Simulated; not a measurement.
# B6Cr2Th, r2SCAN with spin-orbit coupling: a self-consistent calculation at fixed positions

Program: an electronic-structure code (development build), plane waves with its own PAW datasets. The cell is strained, with displaced atoms. It was generated, and needn't be a real material.

## Input

Lengths are in Å, energies in eV and positions fractional. Keys for the starting density, mixing and convergence are left out.

```yaml
crystal:
  lattice:
    - [-1.633811, 3.296025, 4.233625]
    - [3.184268, -0.027178, -0.010055]
    - [1.577088, 3.264411, -4.230129]
  atoms:
    - { symbol: B, position: [0.531837, 0.32807, 0.917557] }
    - { symbol: B, position: [0.061241, 0.31345, 0.459298] }
    - { symbol: B, position: [0.448583, 0.679115, 0.067205] }
    - { symbol: B, position: [0.935471, 0.715375, 0.539498] }
    - { symbol: Cr, position: [0.32614, 0.842057, 0.655224] }
    - { symbol: Cr, position: [0.658721, 0.170447, 0.338059] }
    - { symbol: Th, position: [0.005379, 0.997616, 0.009328] }
    - { symbol: B, position: [0.659745, 0.494714, 0.644646] }
    - { symbol: B, position: [0.35994, 0.492914, 0.366133] }
kpoints:
  mp_grid: { grid: [4, 6, 4], shift: [0.5, 0.0, 0.5] }
magnetization:
  noncollinear: true
  spin_orbit: true
scf:
  occupations: { method: fermi_dirac }
hamiltonian:
  pseudopotentials: { kind: paw_fr }
  xc: r2scan
basis:
  ecutwfc: 500
```

## Result

- Free energy: -20920.5410 eV per cell, -2324.5046 eV per atom (its zero depends on the PAW datasets)
- Energy extrapolated to zero smearing: -20920.4811 eV per cell
- Valence electrons: 58
- k-points at the start of the run: 48
- Spin: spinor wavefunctions, with every site's spin moment under 0.01 μB

Electrons near each atom are the smooth valence density's integral over a sphere (radii in Å: B 1.15, Cr 1.40, Th 1.40). The spheres may overlap, only waves up to 11 Å⁻¹ are summed, and the values aren't ionic charges.

| Atom | Electrons |
|---|---|
| B 1 | 3.22 |
| B 2 | 3.34 |
| B 3 | 3.24 |
| B 4 | 3.41 |
| Cr 5 | 14.21 |
| Cr 6 | 14.13 |
| Th 7 | 8.70 |
| B 8 | 3.30 |
| B 9 | 3.29 |

Long-wave Fourier components of the smooth valence density, as the integral over the cell of the density times exp(-iG·r), in electrons:

| h k l | d, Å | Re | Im |
|---|---|---|---|
| 1 0 0 | 5.185 | -7.02 | -0.92 |
| 0 0 1 | 5.180 | -8.47 | -0.47 |
| 1 0 -1 | 4.227 | -5.91 | -0.29 |
| 1 0 1 | 3.280 | 17.3 | 0.62 |
| 1 -1 -1 | 2.986 | 9.24 | 0.78 |
| 0 1 0 | 2.973 | 8.38 | -0.32 |
| 1 -1 0 | 2.884 | -12.6 | -1.89 |
| 0 1 1 | 2.845 | -13.1 | 0.17 |
| 2 0 0 | 2.592 | -3.01 | -0.64 |
| 0 0 2 | 2.590 | -1.52 | -0.46 |
| 2 0 -1 | 2.590 | 18.3 | 1.40 |
| 1 0 -2 | 2.588 | 18.4 | 0.36 |
| 2 -1 -1 | 2.389 | 10.0 | 0.60 |
| 0 1 -1 | 2.375 | 9.65 | -0.17 |

This state isn't known to be the ground state.
